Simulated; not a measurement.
# Ta6Cd2, a composed functional: a self-consistent calculation at fixed positions

Program: an electronic-structure code (development build), plane waves with its own PAW datasets. The cell is a known structure type with other elements put in, at an estimated volume. It was generated, and needn't be a real material.

## Input

Lengths are in Å, energies in eV and positions fractional. Keys for the starting density, mixing and convergence are left out.

```yaml
crystal:
  lattice:
    - [0.0, 0.0, 6.465437]
    - [5.20597, -3.686434, 3.232719]
    - [5.20597, 3.686434, -3.232719]
  atoms:
    - { symbol: Ta, position: [0.5, 0.0, 0.5] }
    - { symbol: Ta, position: [0.0, 0.0, 0.5] }
    - { symbol: Ta, position: [0.5, 0.5, 0.0] }
    - { symbol: Ta, position: [0.0, 0.5, 0.0] }
    - { symbol: Cd, position: [0.5, 0.0, 0.0] }
    - { symbol: Ta, position: [0.5, 0.5, 0.5] }
    - { symbol: Ta, position: [0.0, 0.5, 0.5] }
    - { symbol: Cd, position: [0.0, 0.0, 0.0] }
kpoints:
  mp_grid: { grid: [2, 2, 2], shift: [0, 0, 0] }
magnetization:
  spin_polarized: false
scf:
  occupations: { method: fermi_dirac }
hamiltonian:
  pseudopotentials: { kind: paw }
  xc: { exchange: pbesol, correlation: pbesol, exx: { coeff: 0.385 } }
basis:
  ecutwfc: 420
```

## Result

The hybrid ran on the mesh above. Its free energy and density were then corrected to a 4×3×3 mesh, by adding the change that a PBEsol run showed between the two meshes.

- Free energy: -75564.5928 eV per cell, -9445.5741 eV per atom (its zero depends on the PAW datasets)
- Valence electrons: 118
- k-points at the start of the run: 5
- Spin: not polarised

Electrons near each atom are the smooth valence density's integral over a sphere (radii in Å: Ta 1.40, Cd 1.40). The spheres may overlap, only waves up to 11 Å⁻¹ are summed, and the values aren't ionic charges.

| Atom | Electrons |
|---|---|
| Ta 1 | 10.47 |
| Ta 2 | 10.47 |
| Ta 3 | 10.47 |
| Ta 4 | 10.47 |
| Cd 5 | 18.52 |
| Ta 6 | 10.46 |
| Ta 7 | 10.46 |
| Cd 8 | 18.52 |

Long-wave Fourier components of the smooth valence density, as its integral over the cell times exp(-iG·r), in electrons:

| h k l | d, Å | Re | Im |
|---|---|---|---|
| 0 0 1 | 6.017 | 14.4 | 0.00 |
| 0 1 0 | 6.017 | 14.4 | 0.00 |
| 0 1 1 | 5.206 | 14.5 | 0.00 |
| 0 1 -1 | 3.686 | 14.8 | 0.00 |
| 2 1 -1 | 3.233 | 14.9 | 0.00 |
| 0 1 2 | 3.140 | 14.7 | 0.00 |
| 0 2 1 | 3.140 | 14.7 | 0.00 |
| 0 0 2 | 3.009 | 64.9 | 0.00 |
| 0 2 0 | 3.009 | 64.9 | 0.00 |
| 2 0 -1 | 2.848 | 14.3 | 0.00 |
| 2 1 0 | 2.848 | 14.3 | 0.00 |
| 2 1 -2 | 2.848 | 14.3 | 0.00 |
| 2 2 -1 | 2.848 | 14.3 | 0.00 |
| 2 0 -2 | 2.746 | 58.6 | 0.00 |

This state isn't known to be the ground state.
